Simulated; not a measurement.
# Ge2Ni2Se2, a composed functional: a self-consistent calculation at fixed positions

Program: an electronic-structure code (development build), plane waves with its own PAW datasets. The cell is a known structure type with other elements put in, at an estimated volume. It was generated, and needn't be a real material.

## Input

Lengths are in Å, energies in eV and positions fractional. Keys for the starting density, mixing and convergence are left out.

```yaml
crystal:
  lattice:
    - [3.539794, 0.0, 0.0]
    - [0.0, 3.539794, 0.0]
    - [0.0, 0.0, 7.90458]
  atoms:
    - { symbol: Ge, position: [0.0, 0.0, 0.0] }
    - { symbol: Ge, position: [0.5, 0.5, 0.0] }
    - { symbol: Ni, position: [0.0, 0.5, 0.268], spin: 2.0 }
    - { symbol: Ni, position: [0.5, 0.0, 0.732], spin: -2.0 }
    - { symbol: Se, position: [0.0, 0.5, 0.618] }
    - { symbol: Se, position: [0.5, 0.0, 0.382] }
kpoints:
  mp_grid: { grid: [5, 5, 3], shift: [0, 0, 0] }
magnetization:
  spin_polarized: true
scf:
  occupations: { method: fermi_dirac }
hamiltonian:
  pseudopotentials: { kind: paw }
  xc: { preset: r2scan0, exx: 0.051 }
basis:
  ecutwfc: 500
```

## Result

- Free energy: -31248.7298 eV per cell, -5208.1216 eV per atom (its zero depends on the PAW datasets)
- Energy extrapolated to zero smearing: -31248.6645 eV per cell
- Valence electrons: 96
- k-points at the start of the run: 12
- Spin: collinear
- Total spin moment of the cell: about 0.0 μB

Electrons near each atom are the smooth valence density's integral over a sphere (radii in Å: Ge 1.40, Ni 1.38, Se 1.40). The spheres may overlap, only waves up to 11 Å⁻¹ are summed, and the values aren't ionic charges. The spin moments are the program's own, from other spheres that don't overlap.

| Atom | Electrons | Spin moment, μB |
|---|---|---|
| Ge 1 | 13.09 | 0.00 |
| Ge 2 | 13.09 | 0.00 |
| Ni 3 | 17.34 | -0.69 |
| Ni 4 | 17.34 | 0.69 |
| Se 5 | 14.93 | 0.10 |
| Se 6 | 14.93 | -0.10 |

Long-wave Fourier components of the smooth valence density, as its integral over the cell times exp(-iG·r), in electrons:

| h k l | d, Å | Re | Im |
|---|---|---|---|
| 0 0 1 | 7.905 | 0.17 | 0.00 |
| 0 0 2 | 3.952 | -5.28 | 0.00 |
| 0 1 1 | 3.231 | 0.00 | 12.6 |
| 0 1 -1 | 3.231 | 0.00 | -12.6 |
| 1 0 1 | 3.231 | 0.00 | -12.6 |
| 1 0 -1 | 3.231 | 0.00 | 12.6 |
| 0 1 2 | 2.637 | 0.00 | 14.1 |
| 0 1 -2 | 2.637 | 0.00 | -14.1 |
| 1 0 2 | 2.637 | 0.00 | -14.1 |
| 1 0 -2 | 2.637 | 0.00 | 14.1 |
| 0 0 3 | 2.635 | 38.4 | 0.00 |
| 1 1 0 | 2.503 | -26.5 | 0.00 |
| 1 -1 0 | 2.503 | -26.5 | 0.00 |
| 1 1 1 | 2.386 | 32.8 | 0.00 |

This state isn't known to be the ground state.
